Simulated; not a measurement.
# In3Ni2, r2SCAN: a self-consistent calculation at fixed positions

Program: an electronic-structure code (development build), plane waves with its own PAW datasets. The cell is disordered. It was generated, and needn't be a real material.

## Input

Lengths are in Å, energies in eV and positions fractional. Keys for the starting density, mixing and convergence are left out.

```yaml
crystal:
  lattice:
    - [4.768774, 0.427007, -0.473102]
    - [0.639397, 4.819191, -0.707417]
    - [-0.83838, 0.199658, 4.364153]
  atoms:
    - { symbol: In, position: [0.139794, 0.191403, 0.518402] }
    - { symbol: In, position: [0.699545, 0.19271, 0.944734] }
    - { symbol: In, position: [0.830351, 0.755837, 0.498377] }
    - { symbol: Ni, position: [0.450862, 0.737478, 0.84223] }
    - { symbol: Ni, position: [0.110385, 0.513641, 0.052879] }
kpoints:
  mp_grid: { grid: [4, 4, 4], shift: [0.0, 0.0, 0.0] }
magnetization:
  spin_polarized: false
scf:
  occupations: { method: methfessel_paxton, width: 0.0416 }
  lower_state_search: "off"
hamiltonian:
  pseudopotentials: { kind: paw }
  xc: r2scan
basis:
  ecutwfc: 500
```

## Result

- Free energy: -28524.7975 eV per cell, -5704.9595 eV per atom (its zero depends on the PAW datasets)
- Energy extrapolated to zero smearing: -28524.7976 eV per cell
- Valence electrons: 75
- k-points at the start of the run: 36
- Spin: not polarised

Electrons near each atom are the smooth valence density's integral over a sphere (radii in Å: In 1.40, Ni 1.38). The spheres may overlap, only waves up to 11 Å⁻¹ are summed, and the values aren't ionic charges.

| Atom | Electrons |
|---|---|
| In 1 | 11.60 |
| In 2 | 11.55 |
| In 3 | 11.55 |
| Ni 4 | 17.44 |
| Ni 5 | 17.47 |

Long-wave Fourier components of the smooth valence density, as the integral over the cell of the density times exp(-iG·r), in electrons:

| h k l | d, Å | Re | Im |
|---|---|---|---|
| 0 1 0 | 4.772 | -9.59 | 8.48 |
| 1 0 0 | 4.521 | 5.14 | -4.43 |
| 0 0 1 | 4.263 | 13.1 | 12.2 |
| 1 1 0 | 3.682 | -10.0 | -1.00 |
| 1 0 -1 | 3.605 | -7.95 | 11.2 |
| 0 1 -1 | 3.281 | -6.58 | -3.86 |
| 1 1 -1 | 3.232 | -3.27 | 0.28 |
| 0 1 1 | 3.086 | -21.9 | 6.08 |
| 1 -1 0 | 2.989 | -7.93 | 20.4 |
| 1 0 1 | 2.764 | -8.14 | -18.6 |
| 1 -1 -1 | 2.617 | -21.5 | 15.4 |
| 1 1 1 | 2.486 | 18.8 | 15.8 |
| 0 2 0 | 2.386 | -14.8 | -11.3 |
| 1 2 0 | 2.316 | 14.2 | -10.6 |

This state isn't known to be the ground state. Spin polarisation was switched off, and a magnetic state may lie much lower.
